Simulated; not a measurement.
# Cl10Nb2, a composed functional: a self-consistent calculation at fixed positions

Program: an electronic-structure code (development build), plane waves with its own PAW datasets. The cell is a known structure type with other elements put in, at an estimated volume. It was generated, and needn't be a real material.

## Input

Lengths are in Å, energies in eV and positions fractional. Keys for the starting density, mixing and convergence are left out.

```yaml
crystal:
  lattice:
    - [6.542654, 0.0, 0.0]
    - [-2.906693, 8.408255, 0.0]
    - [-2.65215, -1.020106, 5.299722]
  atoms:
    - { symbol: Cl, position: [0.38835, 0.14923, 0.87292] }
    - { symbol: Cl, position: [0.61165, 0.85077, 0.12708] }
    - { symbol: Cl, position: [0.18661, 0.44153, 0.92188] }
    - { symbol: Cl, position: [0.81339, 0.55847, 0.07812] }
    - { symbol: Cl, position: [0.00512, 0.25115, 0.3154] }
    - { symbol: Cl, position: [0.99488, 0.74885, 0.6846] }
    - { symbol: Nb, position: [0.22431, 0.22421, 0.10658] }
    - { symbol: Nb, position: [0.77569, 0.77579, 0.89342] }
    - { symbol: Cl, position: [0.18927, 0.95452, 0.24832] }
    - { symbol: Cl, position: [0.81073, 0.04548, 0.75168] }
    - { symbol: Cl, position: [0.59212, 0.33643, 0.46177] }
    - { symbol: Cl, position: [0.40788, 0.66357, 0.53823] }
kpoints:
  mp_grid: { grid: [4, 2, 4], shift: [0.0, 0.5, 0.0] }
magnetization:
  spin_polarized: false
scf:
  occupations: { method: fermi_dirac, width: 0.1066 }
  lower_state_search: "off"
hamiltonian:
  pseudopotentials: { kind: paw }
  xc: { exchange: r2scan, correlation: pbe }
basis:
  ecutwfc: 500
```

## Result

- Free energy: -19980.4661 eV per cell, -1665.0388 eV per atom (its zero depends on the PAW datasets)
- Energy extrapolated to zero smearing: -19980.4661 eV per cell
- Valence electrons: 96
- k-points at the start of the run: 16
- Spin: not polarised

Electrons near each atom are the smooth valence density's integral over a sphere (radii in Å: Cl 1.28, Nb 1.40). The spheres may overlap, only waves up to 11 Å⁻¹ are summed, and the values aren't ionic charges.

| Atom | Electrons |
|---|---|
| Cl 1 | 6.26 |
| Cl 2 | 6.26 |
| Cl 3 | 6.26 |
| Cl 4 | 6.26 |
| Cl 5 | 6.25 |
| Cl 6 | 6.25 |
| Nb 7 | 11.30 |
| Nb 8 | 11.30 |
| Cl 9 | 6.30 |
| Cl 10 | 6.30 |
| Cl 11 | 6.26 |
| Cl 12 | 6.26 |

Long-wave Fourier components of the smooth valence density, as the integral over the cell of the density times exp(-iG·r), in electrons:

| h k l | d, Å | Re | Im |
|---|---|---|---|
| 0 1 0 | 8.257 | 4.95 | 0.00 |
| 1 -1 0 | 5.608 | 21.9 | 0.00 |
| 1 0 0 | 5.450 | 5.04 | 0.00 |
| 0 0 1 | 5.300 | 18.1 | 0.00 |
| 1 0 -1 | 5.230 | 16.2 | 0.00 |
| 0 1 -1 | 4.901 | 16.4 | 0.00 |
| 1 -1 -1 | 4.804 | 15.9 | 0.00 |
| 0 2 0 | 4.128 | -18.3 | 0.00 |
| 0 1 1 | 4.120 | -8.34 | 0.00 |
| 1 1 -1 | 4.112 | -9.78 | 0.00 |
| 1 -2 0 | 4.108 | 4.61 | 0.00 |
| 1 1 0 | 3.926 | -17.6 | 0.00 |
| 0 2 -1 | 3.604 | -7.03 | 0.00 |
| 1 -2 -1 | 3.548 | -8.55 | 0.00 |

This state isn't known to be the ground state.
